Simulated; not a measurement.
# B3BiF6, a composed functional: a self-consistent calculation at fixed positions

Program: an electronic-structure code (development build), plane waves with its own PAW datasets. The cell is a known structure type with other elements put in, then strained and with its atoms displaced. It was generated, and needn't be a real material.

## Input

Lengths are in Å, energies in eV and positions fractional. Keys for the starting density, mixing and convergence are left out.

```yaml
crystal:
  lattice:
    - [3.774911, 2.646218, 0.010527]
    - [3.803185, -2.686515, 0.000426]
    - [1.856464, -0.022603, -6.669597]
  atoms:
    - { symbol: B, position: [0.716182, 0.282842, 0.499179] }
    - { symbol: B, position: [0.316985, 0.170658, 0.320801] }
    - { symbol: B, position: [0.816462, 0.667919, 0.695469] }
    - { symbol: Bi, position: [0.013973, 0.027024, 0.998322] }
    - { symbol: F, position: [0.397044, 0.290177, 0.465375] }
    - { symbol: F, position: [0.696488, 0.618654, 0.537815] }
    - { symbol: F, position: [0.497548, 0.063016, 0.086345] }
    - { symbol: F, position: [0.954296, 0.451621, 0.878186] }
    - { symbol: F, position: [0.791504, 0.984733, 0.67465] }
    - { symbol: F, position: [0.023165, 0.177185, 0.284599] }
kpoints:
  mp_grid: { grid: [4, 4, 3], shift: [0.5, 0.0, 0.5] }
magnetization:
  spin_polarized: false
scf:
  occupations: { method: fermi_dirac, width: 0.0119 }
  lower_state_search: "off"
hamiltonian:
  pseudopotentials: { kind: paw }
  xc: { exchange: { pbe: 0.11, rpw86: 0.89 }, correlation: vwn5 }
basis:
  ecutwfc: 420
```

## Result

- Free energy: -17985.2176 eV per cell, -1798.5218 eV per atom (its zero depends on the PAW datasets)
- Energy extrapolated to zero smearing: -17985.2161 eV per cell
- Valence electrons: 66
- k-points at the start of the run: 24
- Spin: not polarised

Electrons near each atom are the smooth valence density's integral over a sphere (radii in Å: B 1.15, Bi 1.40, F 0.96). The spheres may overlap, only waves up to 11 Å⁻¹ are summed, and the values aren't ionic charges.

| Atom | Electrons |
|---|---|
| B 1 | 3.31 |
| B 2 | 4.06 |
| B 3 | 4.40 |
| Bi 4 | 13.00 |
| F 5 | 6.89 |
| F 6 | 6.86 |
| F 7 | 6.73 |
| F 8 | 6.87 |
| F 9 | 6.88 |
| F 10 | 6.87 |

Long-wave Fourier components of the smooth valence density, as its integral over the cell times exp(-iG·r), in electrons:

| h k l | d, Å | Re | Im |
|---|---|---|---|
| 0 0 1 | 6.672 | 1.79 | 0.90 |
| 0 1 0 | 4.326 | 12.8 | -14.2 |
| 1 0 0 | 4.288 | 10.5 | 9.42 |
| 0 1 1 | 3.930 | 2.48 | -6.87 |
| 1 0 1 | 3.889 | 1.71 | -0.93 |
| 1 1 0 | 3.652 | -4.54 | -3.67 |
| 1 1 1 | 3.638 | -0.44 | -5.51 |
| 0 1 -1 | 3.389 | 21.6 | 5.18 |
| 1 0 -1 | 3.379 | 23.3 | -9.34 |
| 0 0 2 | 3.336 | 12.6 | -1.28 |
| 1 1 -1 | 2.895 | 7.17 | -2.12 |
| 0 1 2 | 2.875 | 6.80 | -11.4 |
| 1 1 2 | 2.874 | 8.81 | 0.72 |
| 1 0 2 | 2.854 | 1.98 | 8.73 |

This state isn't known to be the ground state.
